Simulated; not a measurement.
# Sb4F12, PBEsol: a self-consistent calculation at fixed positions

Program: an electronic-structure code (development build), plane waves with its own PAW datasets. The cell is a slab in vacuum. It was generated, and needn't be a real material.

## Input

Lengths are in Å, energies in eV and positions fractional. Keys for the starting density, mixing and convergence are left out.

```yaml
crystal:
  lattice:
    - [4.360464, 0.0, 0.0]
    - [-0.390075, 7.441603, 0.0]
    - [0.0, 0.0, 24.11431406]
  atoms:
    - { symbol: Sb, position: [0.473997, 0.731678, 0.48369443] }
    - { symbol: Sb, position: [0.109898, 0.768413, 0.64751226] }
    - { symbol: Sb, position: [0.039106, 0.276669, 0.41005117] }
    - { symbol: Sb, position: [0.704424, 0.260638, 0.57254254] }
    - { symbol: F, position: [0.580748, 0.718838, 0.37817493] }
    - { symbol: F, position: [0.269785, 0.753139, 0.54128175] }
    - { symbol: F, position: [0.445459, 0.227986, 0.39616865] }
    - { symbol: F, position: [0.140664, 0.250916, 0.56823608] }
    - { symbol: F, position: [0.169721, 0.916043, 0.44776795] }
    - { symbol: F, position: [0.833136, 0.931865, 0.61341729] }
    - { symbol: F, position: [0.171743, 0.580465, 0.45417039] }
    - { symbol: F, position: [0.825136, 0.58353, 0.62043517] }
    - { symbol: F, position: [0.977824, 0.068356, 0.35248774] }
    - { symbol: F, position: [0.612752, 0.092992, 0.51192414] }
    - { symbol: F, position: [0.98514, 0.42957, 0.35316168] }
    - { symbol: F, position: [0.627384, 0.461726, 0.52943753] }
kpoints:
  mp_grid: { grid: [4, 3, 1], shift: [0.0, 0.5, 0.0] }
magnetization:
  spin_polarized: false
scf:
  occupations: { method: fermi_dirac }
  lower_state_search: "off"
hamiltonian:
  pseudopotentials: { kind: paw }
  xc: pbesol
efield:
  axis: 3
  dipole_correction: true
basis:
  ecutwfc: 420
```

## Result

- Free energy: -35230.6208 eV per cell, -2201.9138 eV per atom (its zero depends on the PAW datasets)
- Energy extrapolated to zero smearing: -35230.4174 eV per cell
- Valence electrons: 144
- k-points at the start of the run: 7
- Spin: not polarised

Electrons near each atom are the smooth valence density's integral over a sphere (radii in Å: Sb 1.40, F 0.96). The spheres may overlap, only waves up to 11 Å⁻¹ are summed, and the values aren't ionic charges.

| Atom | Electrons |
|---|---|
| Sb 1 | 14.17 |
| Sb 2 | 13.23 |
| Sb 3 | 13.61 |
| Sb 4 | 13.52 |
| F 5 | 6.41 |
| F 6 | 6.92 |
| F 7 | 6.74 |
| F 8 | 6.74 |
| F 9 | 6.62 |
| F 10 | 6.70 |
| F 11 | 6.77 |
| F 12 | 6.71 |
| F 13 | 6.55 |
| F 14 | 6.68 |
| F 15 | 6.73 |
| F 16 | 6.76 |

Long-wave Fourier components of the smooth valence density, as the integral over the cell of the density times exp(-iG·r), in electrons:

| h k l | d, Å | Re | Im |
|---|---|---|---|
| 0 0 1 | 24.114 | -119 | 0.09 |
| 0 0 2 | 12.057 | 59.4 | -0.09 |
| 0 0 3 | 8.038 | -0.69 | 0.76 |
| 0 1 0 | 7.442 | -3.81 | 2.06 |
| 0 1 1 | 7.111 | -11.0 | 1.12 |
| 0 1 -1 | 7.111 | 18.4 | -1.75 |
| 0 1 2 | 6.333 | 12.2 | -3.68 |
| 0 1 -2 | 6.333 | -18.7 | -0.30 |
| 0 0 4 | 6.029 | -28.7 | -2.72 |
| 0 1 3 | 5.461 | 2.17 | -0.26 |
| 0 1 -3 | 5.461 | 2.24 | -1.21 |
| 0 0 5 | 4.823 | 24.2 | 5.12 |
| 0 1 4 | 4.684 | -21.5 | 12.1 |
| 0 1 -4 | 4.684 | 20.0 | 9.12 |

This state isn't known to be the ground state.
